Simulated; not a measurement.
# Nb2Rh4S8Na2, r2SCAN: a self-consistent calculation at fixed positions

Program: an electronic-structure code (development build), plane waves with its own PAW datasets. The cell is a known structure type with other elements put in, at an estimated volume. It was generated, and needn't be a real material.

## Input

Lengths are in Å, energies in eV and positions fractional. Keys for the starting density, mixing and convergence are left out.

```yaml
crystal:
  lattice:
    - [-7.43899354, 0.0, 0.0]
    - [0.0, 0.0, 5.53306911]
    - [0.0, 9.19316184, 2.76653505]
  atoms:
    - { symbol: Nb, position: [0.75, 0.8633, 0.7764] }
    - { symbol: Nb, position: [0.25, 0.6397, 0.2236] }
    - { symbol: Rh, position: [0.75, 0.3573, 0.7892] }
    - { symbol: Rh, position: [0.25, 0.1465, 0.2108] }
    - { symbol: Rh, position: [0.5, 0.7279, 0.0] }
    - { symbol: Rh, position: [0.0, 0.7279, 0.0] }
    - { symbol: S, position: [0.75, 0.9932, 0.9862] }
    - { symbol: S, position: [0.25, 0.9794, 0.0138] }
    - { symbol: S, position: [0.5004, 0.6166, 0.7844] }
    - { symbol: S, position: [0.4996, 0.401, 0.2156] }
    - { symbol: S, position: [0.9996, 0.6166, 0.7844] }
    - { symbol: S, position: [0.0004, 0.401, 0.2156] }
    - { symbol: S, position: [0.75, 0.2141, 0.5818] }
    - { symbol: S, position: [0.25, 0.7959, 0.4182] }
    - { symbol: Na, position: [0.75, 0.8268, 0.3622] }
    - { symbol: Na, position: [0.25, 0.189, 0.6378] }
kpoints:
  mp_grid: { grid: [3, 4, 2], shift: [0.0, 0.5, 0.0] }
magnetization:
  spin_polarized: false
scf:
  occupations: { method: fermi_dirac, width: 0.0287 }
  lower_state_search: "off"
hamiltonian:
  pseudopotentials: { kind: paw }
  xc: r2scan
basis:
  ecutwfc: 500
```

## Result

- Free energy: -45023.7973 eV per cell, -2813.9873 eV per atom (its zero depends on the PAW datasets)
- Energy extrapolated to zero smearing: -45023.7762 eV per cell
- Valence electrons: 160
- k-points at the start of the run: 8
- Spin: not polarised

Electrons near each atom are the smooth valence density's integral over a sphere (radii in Å: Nb 1.40, Rh 1.40, S 1.32, Na 1.40). The spheres may overlap, only waves up to 11 Å⁻¹ are summed, and the values aren't ionic charges.

| Atom | Electrons |
|---|---|
| Nb 1 | 11.89 |
| Nb 2 | 11.89 |
| Rh 3 | 16.51 |
| Rh 4 | 16.51 |
| Rh 5 | 16.51 |
| Rh 6 | 16.51 |
| S 7 | 5.64 |
| S 8 | 5.64 |
| S 9 | 5.56 |
| S 10 | 5.56 |
| S 11 | 5.56 |
| S 12 | 5.56 |
| S 13 | 5.46 |
| S 14 | 5.46 |
| Na 15 | 8.04 |
| Na 16 | 8.04 |

Long-wave Fourier components of the smooth valence density, as its integral over the cell times exp(-iG·r), in electrons:

| h k l | d, Å | Re | Im |
|---|---|---|---|
| 0 0 1 | 9.193 | 39.0 | 0.00 |
| 1 0 1 | 5.783 | -43.3 | 0.00 |
| 1 0 -1 | 5.783 | 43.3 | 0.00 |
| 0 1 0 | 5.298 | -0.56 | 22.6 |
| 0 1 1 | 5.298 | -0.56 | 22.6 |
| 0 0 2 | 4.597 | -19.8 | 0.00 |
| 1 1 1 | 4.316 | 5.17 | 4.15 |
| 1 -1 -1 | 4.316 | -5.17 | 4.15 |
| 1 1 0 | 4.316 | -5.17 | -4.15 |
| 1 -1 0 | 4.316 | 5.17 | -4.15 |
| 0 1 2 | 4.107 | -8.55 | 28.5 |
| 0 1 -1 | 4.107 | -8.55 | 28.5 |
| 1 0 2 | 3.910 | -26.8 | 0.00 |
| 1 0 -2 | 3.910 | 26.8 | 0.00 |

This state isn't known to be the ground state.
